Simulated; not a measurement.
# Co5Gd, r2SCAN +U: a self-consistent calculation at fixed positions

Program: an electronic-structure code (development build), plane waves with its own PAW datasets. The cell matches entry 1524812 of the Crystallography Open Database, at 0.994 times its volume per atom.

## Input

Lengths are in Å, energies in eV and positions fractional. Keys for the starting density, mixing and convergence are left out.

```yaml
crystal:
  lattice:
    - [4.94946249, 0.0, 0.0]
    - [-2.47473124, 4.28636424, 0.0]
    - [0.0, 0.0, 3.98052538]
  atoms:
    - { symbol: Co, position: [0.5, 0.0, 0.5], spin: 3.0 }
    - { symbol: Co, position: [0.5, 0.5, 0.5], spin: 3.0 }
    - { symbol: Co, position: [0.0, 0.5, 0.5], spin: 3.0 }
    - { symbol: Co, position: [0.3333, 0.6667, 0.0], spin: 3.0 }
    - { symbol: Co, position: [0.6666, 0.3333, 0.0], spin: 3.0 }
    - { symbol: Gd, position: [0.0, 0.0, 0.0], spin: 7.0 }
kpoints:
  mp_grid: { grid: [4, 4, 5], shift: [0.0, 0.0, 0.0] }
magnetization:
  spin_polarized: true
scf:
  occupations: { method: fermi_dirac, width: 0.0168 }
hamiltonian:
  pseudopotentials: { kind: paw }
  xc: r2scan
  hubbard:
    projectors: all-electron-ortho-atomic
    sites:
      - { species: Co, l: d, u: 4.34, j: 0.74 }
      - { species: Gd, l: f, u: 5.08, j: 0.88 }
basis:
  ecutwfc: 500
```

## Result

- Free energy: -34996.9088 eV per cell, -5832.8181 eV per atom (its zero depends on the PAW datasets)
- Energy extrapolated to zero smearing: -34996.9079 eV per cell
- Valence electrons: 103
- k-points at the start of the run: 42 (the crystal's symmetry wasn't imposed)
- Spin: collinear
- Total spin moment of the cell: about 2.2 μB

Electrons near each atom are the smooth valence density's integral over a sphere (radii in Å: Co 1.39, Gd 1.40). The spheres may overlap, only waves up to 11 Å⁻¹ are summed, and the values aren't ionic charges. The spin moments are the program's own, from other spheres that don't overlap.

| Atom | Electrons | Spin moment, μB |
|---|---|---|
| Co 1 | 16.86 | -1.77 |
| Co 2 | 16.85 | 1.79 |
| Co 3 | 16.86 | -1.77 |
| Co 4 | 16.88 | -1.88 |
| Co 5 | 16.88 | -1.88 |
| Gd 6 | 15.81 | 7.25 |

Long-wave Fourier components of the smooth valence density, as its integral over the cell times exp(-iG·r), in electrons:

| h k l | d, Å | Re | Im |
|---|---|---|---|
| 0 1 0 | 4.286 | -15.7 | 0.00 |
| 1 0 0 | 4.286 | -15.7 | 0.00 |
| 1 -1 0 | 4.286 | -15.7 | 0.00 |
| 0 0 1 | 3.981 | -1.39 | 0.00 |
| 0 1 1 | 2.917 | 10.1 | 0.00 |
| 0 1 -1 | 2.917 | 10.1 | 0.00 |
| 1 0 1 | 2.917 | 10.1 | 0.00 |
| 1 0 -1 | 2.917 | 10.1 | 0.00 |
| 1 -1 1 | 2.917 | 10.2 | 0.00 |
| 1 -1 -1 | 2.917 | 10.2 | 0.00 |
| 1 1 0 | 2.475 | 19.8 | 0.01 |
| 1 -2 0 | 2.475 | 19.8 | 0.01 |
| 2 -1 0 | 2.475 | 19.8 | 0.01 |
| 0 2 0 | 2.143 | 27.4 | 0.00 |

A later search on this cell and these settings reached a lower state, so the state above isn't the ground state.
